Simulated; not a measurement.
# Pt3Y3Sn3, PBE: a self-consistent calculation at fixed positions

Program: an electronic-structure code (development build), plane waves with its own PAW datasets. The cell is a known structure type with other elements put in, then strained and with its atoms displaced. It was generated, and needn't be a real material.

## Input

Lengths are in Å, energies in eV and positions fractional. Keys for the starting density, mixing and convergence are left out.

```yaml
crystal:
  lattice:
    - [7.625902, -0.15833, 0.014223]
    - [-3.950069, 6.742299, 0.035458]
    - [0.007604, 0.026281, 4.073686]
  atoms:
    - { symbol: Pt, position: [0.305179, 0.628694, 0.973771] }
    - { symbol: Pt, position: [0.66997, 0.322278, 0.054887] }
    - { symbol: "Y", position: [0.608523, 0.001254, 0.552259] }
    - { symbol: "Y", position: [0.401091, 0.39598, 0.532788] }
    - { symbol: "Y", position: [0.986586, 0.598621, 0.513581] }
    - { symbol: Pt, position: [0.010445, 0.00569, 0.498776] }
    - { symbol: Sn, position: [0.225919, 0.989324, 0.998829] }
    - { symbol: Sn, position: [0.757182, 0.710899, 0.99409] }
    - { symbol: Sn, position: [0.037242, 0.308213, 0.967661] }
kpoints:
  mp_grid: { grid: [3, 3, 5], shift: [0.5, 0.0, 0.5] }
magnetization:
  spin_polarized: false
scf:
  occupations: { method: fermi_dirac }
  lower_state_search: "off"
hamiltonian:
  pseudopotentials: { kind: paw }
  xc: pbe
basis:
  ecutwfc: 420
```

## Result

- Free energy: -67195.0470 eV per cell, -7466.1163 eV per atom (its zero depends on the PAW datasets)
- Energy extrapolated to zero smearing: -67194.9874 eV per cell
- Valence electrons: 129
- k-points at the start of the run: 23
- Spin: not polarised

Electrons near each atom are the smooth valence density's integral over a sphere (radii in Å: Pt 1.40, Y 1.40, Sn 1.40). The spheres may overlap, only waves up to 11 Å⁻¹ are summed, and the values aren't ionic charges.

| Atom | Electrons |
|---|---|
| Pt 1 | 17.19 |
| Pt 2 | 16.98 |
| Y 3 | 8.75 |
| Y 4 | 8.87 |
| Y 5 | 8.91 |
| Pt 6 | 17.06 |
| Sn 7 | 12.35 |
| Sn 8 | 12.35 |
| Sn 9 | 12.63 |

Long-wave Fourier components of the smooth valence density, as its integral over the cell times exp(-iG·r), in electrons:

| h k l | d, Å | Re | Im |
|---|---|---|---|
| 1 -1 0 | 6.736 | 5.87 | -3.34 |
| 0 1 0 | 6.658 | -2.85 | -2.47 |
| 1 0 0 | 6.500 | 11.8 | -3.60 |
| 0 0 1 | 4.073 | 22.4 | 4.34 |
| 1 -2 0 | 3.907 | 16.6 | -14.1 |
| 2 -1 0 | 3.811 | 25.0 | 0.55 |
| 1 1 0 | 3.768 | 16.2 | -0.91 |
| 0 1 1 | 3.495 | -21.6 | 0.27 |
| 1 -1 -1 | 3.490 | -5.14 | -1.34 |
| 1 -1 1 | 3.481 | -20.7 | 0.27 |
| 1 0 1 | 3.467 | -3.04 | -2.07 |
| 0 1 -1 | 3.455 | -14.7 | -0.08 |
| 1 0 -1 | 3.436 | -13.3 | -4.11 |
| 2 -2 0 | 3.368 | -1.19 | -7.96 |

This state isn't known to be the ground state.
